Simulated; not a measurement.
# Ru4La2, HSE06: a self-consistent calculation at fixed positions

Program: an electronic-structure code (development build), plane waves with its own PAW datasets. The cell is strained, with displaced atoms. It was generated, and needn't be a real material.

## Input

Lengths are in Å, energies in eV and positions fractional. Keys for the starting density, mixing and convergence are left out.

```yaml
crystal:
  lattice:
    - [-0.008028, 3.904549, 3.88941]
    - [3.93508, -0.004712, 3.886094]
    - [3.939299, 3.905452, -0.008931]
  atoms:
    - { symbol: Ru, position: [0.613601, 0.615886, 0.63408], spin: 2.0 }
    - { symbol: Ru, position: [0.146967, 0.613933, 0.61297], spin: -2.0 }
    - { symbol: Ru, position: [0.642925, 0.601452, 0.122684], spin: 2.0 }
    - { symbol: Ru, position: [0.645662, 0.133625, 0.639581], spin: -2.0 }
    - { symbol: La, position: [0.023118, 0.999079, 0.986478] }
    - { symbol: La, position: [0.261148, 0.259874, 0.224942] }
kpoints:
  mp_grid: { grid: [4, 4, 4], shift: [0, 0, 0] }
magnetization:
  spin_polarized: true
scf:
  occupations: { method: fermi_dirac }
hamiltonian:
  pseudopotentials: { kind: paw }
  xc: hse06
basis:
  ecutwfc: 420
```

## Result

- Free energy: -36030.5802 eV per cell, -6005.0967 eV per atom (its zero depends on the PAW datasets)
- Energy extrapolated to zero smearing: -36030.5034 eV per cell
- Valence electrons: 86
- k-points at the start of the run: 36
- Spin: collinear
- Total spin moment of the cell: about 4.0 μB

Electrons near each atom are the smooth valence density's integral over a sphere (radii in Å: Ru 1.40, La 1.40). The spheres may overlap, only waves up to 11 Å⁻¹ are summed, and the values aren't ionic charges. The spin moments are the program's own, from other spheres that don't overlap.

| Atom | Electrons | Spin moment, μB |
|---|---|---|
| Ru 1 | 15.12 | 1.17 |
| Ru 2 | 15.10 | 1.13 |
| Ru 3 | 15.10 | 1.10 |
| Ru 4 | 15.12 | 1.10 |
| La 5 | 8.29 | -0.15 |
| La 6 | 8.31 | -0.15 |

Long-wave Fourier components of the smooth valence density, as its integral over the cell times exp(-iG·r), in electrons:

| h k l | d, Å | Re | Im |
|---|---|---|---|
| 0 0 1 | 4.524 | -9.27 | 12.6 |
| 1 0 0 | 4.523 | -11.4 | 10.4 |
| 0 1 0 | 4.518 | -14.5 | 8.17 |
| 1 1 1 | 4.511 | -13.6 | -8.67 |
| 0 1 1 | 3.941 | 1.51 | -0.18 |
| 1 0 1 | 3.907 | -0.53 | -0.64 |
| 1 1 0 | 3.892 | 4.89 | -0.15 |
| 1 -1 0 | 2.776 | 6.65 | -0.20 |
| 1 0 -1 | 2.774 | 6.73 | 2.30 |
| 1 1 2 | 2.773 | 6.08 | -2.48 |
| 1 2 1 | 2.765 | 7.02 | 3.87 |
| 0 1 -1 | 2.760 | 6.57 | -1.54 |
| 2 1 1 | 2.756 | 5.98 | -4.97 |
| 1 -1 -1 | 2.374 | 16.1 | 8.78 |

This state isn't known to be the ground state.
